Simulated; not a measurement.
# Sb2Te3, HSE06: a self-consistent calculation at fixed positions

Program: an electronic-structure code (development build), plane waves with its own PAW datasets. The cell is strained, with displaced atoms. It was generated, and needn't be a real material.

## Input

Lengths are in Å, energies in eV and positions fractional. Keys for the starting density, mixing and convergence are left out.

```yaml
crystal:
  lattice:
    - [2.086395, 3.657274, -0.010605]
    - [-2.112686, 3.672453, 0.014714]
    - [-0.051522, -2.437594, 10.03991]
  atoms:
    - { symbol: Sb, position: [0.390454, 0.39783, 0.186453] }
    - { symbol: Sb, position: [0.584828, 0.596902, 0.801821] }
    - { symbol: Te, position: [0.773115, 0.80583, 0.359718] }
    - { symbol: Te, position: [0.198165, 0.203138, 0.63578] }
    - { symbol: Te, position: [0.016047, 0.960437, 0.986033] }
kpoints:
  mp_grid: { grid: [3, 3, 1], shift: [0, 0, 0] }
magnetization:
  spin_polarized: false
scf:
  occupations: { method: fermi_dirac, width: 0.1009 }
hamiltonian:
  pseudopotentials: { kind: paw }
  xc: hse06
basis:
  ecutwfc: 420
```

## Result

The hybrid ran on the mesh above. Its free energy and density were then corrected to a 5×5×2 mesh, by adding the change that a PBE run showed between the two meshes.

- Free energy: -33930.8684 eV per cell, -6786.1737 eV per atom (its zero depends on the PAW datasets)
- Valence electrons: 78
- k-points at the start of the run: 5
- Spin: not polarised

Electrons near each atom are the smooth valence density's integral over a sphere (radii in Å: Sb 1.40, Te 1.40). The spheres may overlap, only waves up to 11 Å⁻¹ are summed, and the values aren't ionic charges.

| Atom | Electrons |
|---|---|
| Sb 1 | 12.89 |
| Sb 2 | 12.95 |
| Te 3 | 14.03 |
| Te 4 | 14.07 |
| Te 5 | 14.14 |

Long-wave Fourier components of the smooth valence density, as the integral over the cell of the density times exp(-iG·r), in electrons:

| h k l | d, Å | Re | Im |
|---|---|---|---|
| 0 0 1 | 10.041 | 5.50 | 1.42 |
| 0 0 2 | 5.020 | -9.30 | 0.82 |
| 1 1 -1 | 3.638 | -1.47 | -0.07 |
| 0 1 0 | 3.633 | 1.02 | 2.19 |
| 1 0 0 | 3.602 | -0.66 | -1.91 |
| 1 1 0 | 3.562 | -1.03 | 1.05 |
| 0 1 -1 | 3.543 | -4.13 | 2.45 |
| 1 0 -1 | 3.539 | -3.63 | -3.24 |
| 0 0 3 | 3.347 | 10.6 | 1.55 |
| 0 1 1 | 3.302 | 4.32 | 2.36 |
| 1 1 -2 | 3.294 | 7.03 | -0.18 |
| 1 0 1 | 3.259 | 6.43 | -0.65 |
| 1 1 1 | 3.132 | 46.0 | 6.06 |
| 1 0 -2 | 3.124 | 45.2 | -1.49 |

This state isn't known to be the ground state.
